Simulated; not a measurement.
# Si2H2PrC, PBE: a self-consistent calculation at fixed positions

Program: an electronic-structure code (development build), plane waves with its own PAW datasets. The cell is a known structure type with other elements put in, then strained and with its atoms displaced. It was generated, and needn't be a real material.

## Input

Lengths are in Å, energies in eV and positions fractional. Keys for the starting density, mixing and convergence are left out.

```yaml
crystal:
  lattice:
    - [3.859633, 0.013463, 0.060646]
    - [0.013463, 3.808916, 0.000539]
    - [0.077851, 0.000692, 4.939928]
  atoms:
    - { symbol: Si, position: [0.501823, 0.50818, 0.282915] }
    - { symbol: Si, position: [0.51536, 0.491306, 0.714387] }
    - { symbol: H, position: [0.997461, 0.507263, 0.013982] }
    - { symbol: H, position: [0.507803, 0.000826, 0.004913] }
    - { symbol: Pr, position: [0.004204, 0.98764, 0.49942] }
    - { symbol: C, position: [0.994839, 0.986799, 0.998532] }
kpoints:
  mp_grid: { grid: [5, 5, 4], shift: [0.5, 0.0, 0.5] }
magnetization:
  spin_polarized: false
scf:
  occupations: { method: fermi_dirac }
  lower_state_search: "off"
hamiltonian:
  pseudopotentials: { kind: paw }
  xc: pbe
basis:
  ecutwfc: 420
```

## Result

- Free energy: -8482.8407 eV per cell, -1413.8068 eV per atom (its zero depends on the PAW datasets)
- Energy extrapolated to zero smearing: -8482.7025 eV per cell
- Valence electrons: 27
- k-points at the start of the run: 50
- Spin: not polarised

Electrons near each atom are the smooth valence density's integral over a sphere (radii in Å: Si 1.40, H 0.66, Pr 1.40, C 1.06). The spheres may overlap, only waves up to 11 Å⁻¹ are summed, and the values aren't ionic charges.

| Atom | Electrons |
|---|---|
| Si 1 | 3.48 |
| Si 2 | 3.48 |
| H 3 | 0.49 |
| H 4 | 0.48 |
| Pr 5 | 10.69 |
| C 6 | 3.36 |

Long-wave Fourier components of the smooth valence density, as its integral over the cell times exp(-iG·r), in electrons:

| h k l | d, Å | Re | Im |
|---|---|---|---|
| 0 0 1 | 4.938 | -5.48 | -0.10 |
| 1 0 0 | 3.858 | 6.80 | 0.14 |
| 0 1 0 | 3.809 | 6.72 | 0.85 |
| 1 0 1 | 3.088 | -2.94 | 0.20 |
| 0 1 1 | 3.016 | -2.59 | -0.19 |
| 0 1 -1 | 3.016 | -2.82 | -0.27 |
| 1 0 -1 | 2.995 | -2.59 | 0.24 |
| 1 1 0 | 2.720 | 7.24 | 0.45 |
| 1 -1 0 | 2.701 | 7.10 | -0.68 |
| 0 0 2 | 2.469 | 5.86 | -0.07 |
| 1 1 1 | 2.405 | -3.27 | 0.12 |
| 1 -1 1 | 2.392 | -3.11 | 0.36 |
| 1 1 -1 | 2.360 | -3.13 | 0.00 |
| 1 -1 -1 | 2.348 | -3.14 | 0.24 |

This state isn't known to be the ground state.
